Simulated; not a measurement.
# CuBr, r2SCAN: a self-consistent calculation at fixed positions

Program: an electronic-structure code (development build), plane waves with its own PAW datasets. The cell is strained, with displaced atoms. It was generated, and needn't be a real material.

## Input

Lengths are in Å, energies in eV and positions fractional. Keys for the starting density, mixing and convergence are left out.

```yaml
crystal:
  lattice:
    - [0.000651, 2.970185, 2.990957]
    - [2.95922, 0.026572, 2.965036]
    - [2.977638, 2.962681, 0.008154]
  atoms:
    - { symbol: Cu, position: [0.978902, 0.990528, 0.01851] }
    - { symbol: Br, position: [0.320436, 0.226182, 0.211635] }
kpoints:
  mp_grid: { grid: [5, 5, 5], shift: [0.5, 0.0, 0.0] }
magnetization:
  spin_polarized: false
scf:
  occupations: { method: fermi_dirac }
  lower_state_search: "off"
hamiltonian:
  pseudopotentials: { kind: paw }
  xc: r2scan
basis:
  ecutwfc: 500
```

## Result

- Free energy: -9424.5495 eV per cell, -4712.2748 eV per atom (its zero depends on the PAW datasets)
- Energy extrapolated to zero smearing: -9424.5495 eV per cell
- Valence electrons: 26
- k-points at the start of the run: 63
- Spin: not polarised

Electrons near each atom are the smooth valence density's integral over a sphere (radii in Å: Cu 1.40, Br 1.40). The spheres may overlap, only waves up to 11 Å⁻¹ are summed, and the values aren't ionic charges.

| Atom | Electrons |
|---|---|
| Cu 1 | 18.39 |
| Br 2 | 6.19 |

Long-wave Fourier components of the smooth valence density, as the integral over the cell of the density times exp(-iG·r), in electrons:

| h k l | d, Å | Re | Im |
|---|---|---|---|
| 1 1 1 | 3.437 | 15.5 | 4.71 |
| 1 0 0 | 3.436 | 13.7 | -1.12 |
| 0 0 1 | 3.425 | 16.1 | -5.21 |
| 0 1 0 | 3.396 | 15.8 | -2.54 |
| 1 1 0 | 2.974 | 11.6 | 3.62 |
| 0 1 1 | 2.968 | 11.9 | -1.92 |
| 1 0 1 | 2.953 | 11.8 | 0.82 |
| 2 1 1 | 2.107 | 12.6 | 2.05 |
| 1 0 -1 | 2.107 | 12.4 | 2.38 |
| 1 1 2 | 2.100 | 12.9 | -0.31 |
| 1 2 1 | 2.094 | 12.8 | 1.70 |
| 1 -1 0 | 2.087 | 12.7 | 0.38 |
| 0 1 -1 | 2.083 | 12.6 | 2.00 |
| 2 1 0 | 1.799 | 10.2 | 3.66 |

This state isn't known to be the ground state.
